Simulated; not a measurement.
# N, PBE: a self-consistent calculation at fixed positions

Program: an electronic-structure code (development build), plane waves with its own PAW datasets. The system is an isolated atom, molecule or cluster in a periodic box.

## Input

Lengths are in Å, energies in eV and positions fractional. Keys for the starting density, mixing and convergence are left out.

```yaml
crystal:
  lattice:
    - [7.971253, 0.0, 0.0]
    - [0.0, 6.353082, 0.0]
    - [0.0, 0.0, 5.930853]
  atoms:
    - { symbol: "N", position: [0.293375, 0.142881, 0.801791] }
kpoints:
  mp_grid: { grid: [1, 1, 1], shift: [0.0, 0.0, 0.0] }
magnetization:
  spin_polarized: false
scf:
  occupations: { method: fermi_dirac }
  lower_state_search: "off"
hamiltonian:
  pseudopotentials: { kind: paw }
  xc: pbe
basis:
  ecutwfc: 420
```

## Result

- Free energy: -376.0106 eV per cell, -376.0106 eV per atom (its zero depends on the PAW datasets)
- Energy extrapolated to zero smearing: -375.8026 eV per cell
- Valence electrons: 5
- k-points at the start of the run: 1
- Spin: not polarised

Electrons near each atom are the smooth valence density's integral over a sphere (radii in Å: N 1.02). The spheres may overlap, only waves up to 11 Å⁻¹ are summed, and the values aren't ionic charges.

| Atom | Electrons |
|---|---|
| N 1 | 3.99 |

Long-wave Fourier components of the smooth valence density, as its integral over the cell times exp(-iG·r), in electrons:

| h k l | d, Å | Re | Im |
|---|---|---|---|
| 1 0 0 | 7.971 | -1.25 | -4.47 |
| 0 1 0 | 6.353 | 2.78 | -3.49 |
| 0 0 1 | 5.931 | 1.40 | 4.16 |
| 1 1 0 | 4.968 | -3.83 | -1.62 |
| 1 -1 0 | 4.968 | 2.43 | -3.37 |
| 1 0 1 | 4.758 | 3.38 | -2.31 |
| 1 0 -1 | 4.758 | -4.09 | -0.22 |
| 0 1 1 | 4.335 | 3.70 | 1.34 |
| 0 1 -1 | 4.335 | -2.13 | -3.31 |
| 2 0 0 | 3.986 | -3.23 | 1.96 |
| 1 1 1 | 3.808 | 0.28 | -3.68 |
| 1 1 -1 | 3.808 | -2.45 | 2.76 |
| 1 -1 1 | 3.808 | 3.52 | 1.09 |
| 1 -1 -1 | 3.808 | -2.14 | -3.00 |

This state isn't known to be the ground state.
